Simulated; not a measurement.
# NdTaSr2O6, PBE +U: a self-consistent calculation at fixed positions

Program: an electronic-structure code (development build), plane waves with its own PAW datasets. The cell is a known structure type with other elements put in, at an estimated volume. It was generated, and needn't be a real material.

## Input

Lengths are in Å, energies in eV and positions fractional. Keys for the starting density, mixing and convergence are left out.

```yaml
crystal:
  lattice:
    - [0.0, 4.3800619, 4.3800619]
    - [4.3800619, 0.0, 4.3800619]
    - [4.3800619, 4.3800619, 0.0]
  atoms:
    - { symbol: Nd, position: [0.0, 0.0, 0.0], spin: 3.0 }
    - { symbol: Ta, position: [0.5, 0.5, 0.5] }
    - { symbol: Sr, position: [0.25, 0.25, 0.25] }
    - { symbol: Sr, position: [0.75, 0.75, 0.75] }
    - { symbol: O, position: [0.72716574, 0.27283426, 0.27283426] }
    - { symbol: O, position: [0.27283426, 0.72716574, 0.72716574] }
    - { symbol: O, position: [0.27283426, 0.72716574, 0.27283426] }
    - { symbol: O, position: [0.72716574, 0.27283426, 0.72716574] }
    - { symbol: O, position: [0.27283426, 0.27283426, 0.72716574] }
    - { symbol: O, position: [0.72716574, 0.72716574, 0.27283426] }
kpoints:
  mp_grid: { grid: [4, 4, 4], shift: [0.0, 0.0, 0.0] }
magnetization:
  spin_polarized: true
scf:
  occupations: { method: fermi_dirac }
hamiltonian:
  pseudopotentials: { kind: paw }
  xc: pbe
  hubbard:
    projectors: all-electron-ortho-atomic
    sites: [{ species: Nd, l: f, u_eff: 4.13 }]
basis:
  ecutwfc: 420
```

## Result

- Free energy: -27770.4137 eV per cell, -2777.0414 eV per atom (its zero depends on the PAW datasets)
- Energy extrapolated to zero smearing: -27770.4137 eV per cell
- Valence electrons: 83
- k-points at the start of the run: 8
- Spin: collinear
- Total spin moment of the cell: about 3.0 μB

Electrons near each atom are the smooth valence density's integral over a sphere (radii in Å: Nd 1.40, Ta 1.40, Sr 1.40, O 0.95). The spheres may overlap, only waves up to 11 Å⁻¹ are summed, and the values aren't ionic charges. The spin moments are the program's own, from other spheres that don't overlap.

| Atom | Electrons | Spin moment, μB |
|---|---|---|
| Nd 1 | 11.53 | 2.90 |
| Ta 2 | 11.89 | 0.00 |
| Sr 3 | 7.88 | 0.00 |
| Sr 4 | 7.88 | 0.00 |
| O 5 | 5.69 | -0.01 |
| O 6 | 5.69 | -0.01 |
| O 7 | 5.69 | -0.01 |
| O 8 | 5.69 | -0.01 |
| O 9 | 5.69 | -0.01 |
| O 10 | 5.69 | -0.01 |

Eigenvalues of the Hubbard occupation matrices (spin up; spin down):

- Nd 1 4f: 0.00 0.03 0.03 0.03 1.00 1.00 1.00; 0.00 0.01 0.01 0.01 0.02 0.02 0.02

Long-wave Fourier components of the smooth valence density, as the integral over the cell of the density times exp(-iG·r), in electrons:

| h k l | d, Å | Re | Im |
|---|---|---|---|
| 0 0 1 | 5.058 | -4.23 | 0.00 |
| 0 1 0 | 5.058 | -4.23 | 0.00 |
| 1 0 0 | 5.058 | -4.23 | 0.00 |
| 1 1 1 | 5.058 | -4.23 | 0.00 |
| 0 1 1 | 4.380 | 16.6 | 0.00 |
| 1 0 1 | 4.380 | 16.6 | 0.00 |
| 1 1 0 | 4.380 | 16.6 | 0.00 |
| 1 2 1 | 3.097 | 14.4 | 0.00 |
| 2 1 1 | 3.097 | 14.4 | 0.00 |
| 0 1 -1 | 3.097 | 14.4 | 0.00 |
| 1 0 -1 | 3.097 | 14.4 | 0.00 |
| 1 1 2 | 3.097 | 14.4 | 0.00 |
| 1 -1 0 | 3.097 | 14.4 | 0.00 |
| 0 1 2 | 2.641 | 1.15 | 0.00 |

This state isn't known to be the ground state. An open f shell has many self-consistent states, and a run often ends in a higher one.
